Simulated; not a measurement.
# NiHf3P4, a composed functional +U: a self-consistent calculation at fixed positions

Program: an electronic-structure code (development build), plane waves with its own PAW datasets. The cell is disordered. It was generated, and needn't be a real material.

## Input

Lengths are in Å, energies in eV and positions fractional. Keys for the starting density, mixing and convergence are left out.

```yaml
crystal:
  lattice:
    - [6.168405, -0.999856, -1.23873]
    - [-0.962024, 5.695244, 0.729104]
    - [1.191695, -0.485597, 4.783959]
  atoms:
    - { symbol: Ni, position: [0.5059, 0.177873, 0.304957] }
    - { symbol: Hf, position: [0.952582, 0.070342, 0.482967] }
    - { symbol: P, position: [0.160794, 0.995071, 0.9852] }
    - { symbol: P, position: [0.827451, 0.635289, 0.740145] }
    - { symbol: P, position: [0.58995, 0.772062, 0.192026] }
    - { symbol: P, position: [0.256419, 0.829894, 0.574709] }
    - { symbol: Hf, position: [0.370503, 0.45421, 0.779114] }
    - { symbol: Hf, position: [0.948154, 0.547389, 0.219725] }
kpoints:
  mp_grid: { grid: [3, 4, 4], shift: [0.5, 0.5, 0.0] }
magnetization:
  spin_polarized: false
scf:
  occupations: { method: fermi_dirac }
  lower_state_search: "off"
hamiltonian:
  pseudopotentials: { kind: paw }
  xc: { exchange: { rpbe: 0.74, rpw86: 0.26 }, correlation: pbesol }
  hubbard:
    projectors: all-electron-ortho-atomic
    sites: [{ species: Ni, l: d, u_eff: 6.98 }]
basis:
  ecutwfc: 420
```

## Result

- Free energy: -56198.1739 eV per cell, -7024.7717 eV per atom (its zero depends on the PAW datasets)
- Energy extrapolated to zero smearing: -56198.0710 eV per cell
- Valence electrons: 116
- k-points at the start of the run: 24
- Spin: not polarised

Electrons near each atom are the smooth valence density's integral over a sphere (radii in Å: Ni 1.38, Hf 1.40, P 1.39). The spheres may overlap, only waves up to 11 Å⁻¹ are summed, and the values aren't ionic charges.

| Atom | Electrons |
|---|---|
| Ni 1 | 17.46 |
| Hf 2 | 23.80 |
| P 3 | 4.55 |
| P 4 | 4.60 |
| P 5 | 4.24 |
| P 6 | 4.55 |
| Hf 7 | 23.73 |
| Hf 8 | 23.86 |

Eigenvalues of the Hubbard occupation matrices (for one spin):

- Ni 1 3d: 0.87 0.89 0.93 0.94 0.95

Long-wave Fourier components of the smooth valence density, as its integral over the cell times exp(-iG·r), in electrons:

| h k l | d, Å | Re | Im |
|---|---|---|---|
| 1 0 0 | 5.985 | 11.7 | -3.59 |
| 0 1 0 | 5.479 | -12.1 | -14.4 |
| 1 -1 0 | 4.961 | 11.0 | -5.96 |
| 0 0 1 | 4.945 | -17.7 | -15.5 |
| 1 0 1 | 3.928 | 9.99 | -23.3 |
| 1 0 -1 | 3.706 | -33.5 | 9.21 |
| 0 1 1 | 3.682 | -27.9 | 2.42 |
| 0 1 -1 | 3.660 | -21.6 | 21.1 |
| 1 -1 1 | 3.581 | -34.5 | 26.7 |
| 1 1 0 | 3.496 | 1.81 | 21.5 |
| 1 -1 -1 | 3.429 | 17.9 | -43.7 |
| 2 -1 0 | 3.104 | 0.57 | -5.60 |
| 2 0 0 | 2.993 | 38.1 | 34.8 |
| 1 1 1 | 2.908 | -21.2 | 27.3 |

This state isn't known to be the ground state.
